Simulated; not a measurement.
# Ga3Mg3Pr3, a composed functional: a self-consistent calculation at fixed positions

Program: an electronic-structure code (development build), plane waves with its own PAW datasets. The cell is a known structure type with other elements put in, then strained and with its atoms displaced. It was generated, and needn't be a real material.

## Input

Lengths are in Å, energies in eV and positions fractional. Keys for the starting density, mixing and convergence are left out.

```yaml
crystal:
  lattice:
    - [3.723176, 6.454937, 0.00093]
    - [-3.730248, 6.45902, 0.003994]
    - [-0.001851, 0.001718, 4.507535]
  atoms:
    - { symbol: Ga, position: [0.018484, 0.955693, 0.059581] }
    - { symbol: Ga, position: [0.347052, 0.330753, 0.523457] }
    - { symbol: Ga, position: [0.7516, 0.634001, 0.4635] }
    - { symbol: Mg, position: [0.775321, 0.23985, 0.498889] }
    - { symbol: Mg, position: [0.266704, 0.011088, 0.514126] }
    - { symbol: Mg, position: [0.032977, 0.726427, 0.483024] }
    - { symbol: Pr, position: [0.410737, 0.566883, 0.973693] }
    - { symbol: Pr, position: [0.585217, 0.979419, 0.037357] }
    - { symbol: Pr, position: [0.97217, 0.428003, 0.955499] }
kpoints:
  mp_grid: { grid: [3, 3, 4], shift: [0.5, 0.0, 0.0] }
magnetization:
  spin_polarized: false
scf:
  occupations: { method: fermi_dirac }
  lower_state_search: "off"
hamiltonian:
  pseudopotentials: { kind: paw }
  xc: { exchange: { rpbe: 0.7, rpw86: 0.3 }, correlation: pbe }
basis:
  ecutwfc: 420
```

## Result

- Free energy: -38052.0841 eV per cell, -4228.0093 eV per atom (its zero depends on the PAW datasets)
- Energy extrapolated to zero smearing: -38051.3694 eV per cell
- Valence electrons: 108
- k-points at the start of the run: 19
- Spin: not polarised

Electrons near each atom are the smooth valence density's integral over a sphere (radii in Å: Ga 1.40, Mg 1.40, Pr 1.40). The spheres may overlap, only waves up to 11 Å⁻¹ are summed, and the values aren't ionic charges.

| Atom | Electrons |
|---|---|
| Ga 1 | 12.05 |
| Ga 2 | 12.11 |
| Ga 3 | 12.24 |
| Mg 4 | 8.93 |
| Mg 5 | 8.94 |
| Mg 6 | 9.16 |
| Pr 7 | 10.42 |
| Pr 8 | 10.43 |
| Pr 9 | 10.49 |

Long-wave Fourier components of the smooth valence density, as its integral over the cell times exp(-iG·r), in electrons:

| h k l | d, Å | Re | Im |
|---|---|---|---|
| 0 1 0 | 6.458 | -2.73 | 2.10 |
| 1 1 0 | 6.457 | -2.30 | 3.50 |
| 1 0 0 | 6.452 | 6.86 | 0.44 |
| 0 0 1 | 4.508 | -11.0 | -3.29 |
| 1 2 0 | 3.729 | 9.14 | -3.06 |
| 1 -1 0 | 3.727 | 7.81 | -12.7 |
| 2 1 0 | 3.726 | 17.2 | -7.52 |
| 0 1 1 | 3.698 | 13.2 | -1.10 |
| 1 1 1 | 3.697 | 10.2 | -2.32 |
| 1 0 -1 | 3.696 | -3.00 | 2.91 |
| 1 1 -1 | 3.695 | 8.41 | 1.06 |
| 1 0 1 | 3.695 | 6.64 | -3.19 |
| 0 1 -1 | 3.694 | 2.22 | 11.9 |
| 0 2 0 | 3.229 | 8.70 | 1.36 |

This state isn't known to be the ground state.
